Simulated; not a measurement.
# Sr2O6NH3, PBE: a self-consistent calculation at fixed positions

Program: an electronic-structure code (development build), plane waves with its own PAW datasets. The cell is disordered. It was generated, and needn't be a real material.

## Input

Lengths are in Å, energies in eV and positions fractional. Keys for the starting density, mixing and convergence are left out.

```yaml
crystal:
  lattice:
    - [5.192234, 0.274983, -0.525822]
    - [-0.468687, 4.73195, -0.36372]
    - [1.578188, 0.639847, 5.574756]
  atoms:
    - { symbol: Sr, position: [0.077109, 0.554017, 0.617266] }
    - { symbol: Sr, position: [0.544503, 0.926453, 0.969954] }
    - { symbol: O, position: [0.394055, 0.008777, 0.443337] }
    - { symbol: O, position: [0.685209, 0.805386, 0.450008] }
    - { symbol: O, position: [0.286663, 0.414922, 0.99866] }
    - { symbol: "N", position: [0.564003, 0.347867, 0.63258] }
    - { symbol: O, position: [0.72787, 0.177791, 0.357819] }
    - { symbol: O, position: [0.965485, 0.428107, 0.186268] }
    - { symbol: O, position: [0.085962, 0.078488, 0.343796] }
    - { symbol: H, position: [0.470793, 0.528809, 0.303701] }
    - { symbol: H, position: [0.676782, 0.432823, 0.911541] }
    - { symbol: H, position: [0.992511, 0.225675, 0.963456] }
kpoints:
  mp_grid: { grid: [4, 4, 3], shift: [0.0, 0.5, 0.5] }
magnetization:
  spin_polarized: false
scf:
  occupations: { method: fermi_dirac }
  lower_state_search: "off"
hamiltonian:
  pseudopotentials: { kind: paw }
  xc: pbe
basis:
  ecutwfc: 420
```

## Result

- Free energy: -10902.6883 eV per cell, -908.5574 eV per atom (its zero depends on the PAW datasets)
- Energy extrapolated to zero smearing: -10902.5654 eV per cell
- Valence electrons: 64
- k-points at the start of the run: 24
- Spin: not polarised

Electrons near each atom are the smooth valence density's integral over a sphere (radii in Å: Sr 1.40, O 0.95, N 1.02, H 0.66). The spheres may overlap, only waves up to 11 Å⁻¹ are summed, and the values aren't ionic charges.

| Atom | Electrons |
|---|---|
| Sr 1 | 8.02 |
| Sr 2 | 7.98 |
| O 3 | 5.35 |
| O 4 | 5.32 |
| O 5 | 5.38 |
| N 6 | 4.31 |
| O 7 | 5.31 |
| O 8 | 5.33 |
| O 9 | 5.33 |
| H 10 | 0.45 |
| H 11 | 0.54 |
| H 12 | 0.49 |

Long-wave Fourier components of the smooth valence density, as its integral over the cell times exp(-iG·r), in electrons:

| h k l | d, Å | Re | Im |
|---|---|---|---|
| 0 0 1 | 5.735 | -9.14 | -7.86 |
| 1 0 0 | 5.138 | -3.43 | 0.94 |
| 0 1 0 | 4.765 | 0.31 | -6.68 |
| 1 0 1 | 4.221 | 0.37 | -9.41 |
| 0 1 1 | 3.695 | -10.2 | -8.84 |
| 0 1 -1 | 3.636 | -0.89 | 6.03 |
| 1 -1 0 | 3.566 | -9.01 | 6.96 |
| 1 0 -1 | 3.526 | -4.62 | 0.86 |
| 1 1 0 | 3.426 | -11.9 | 0.91 |
| 1 -1 1 | 3.193 | 4.33 | 7.39 |
| 1 1 1 | 3.127 | -10.4 | 0.66 |
| 1 -1 -1 | 2.887 | -2.28 | 7.21 |
| 0 0 2 | 2.867 | 9.83 | 5.22 |
| 1 1 -1 | 2.785 | 5.10 | 1.09 |

This state isn't known to be the ground state.
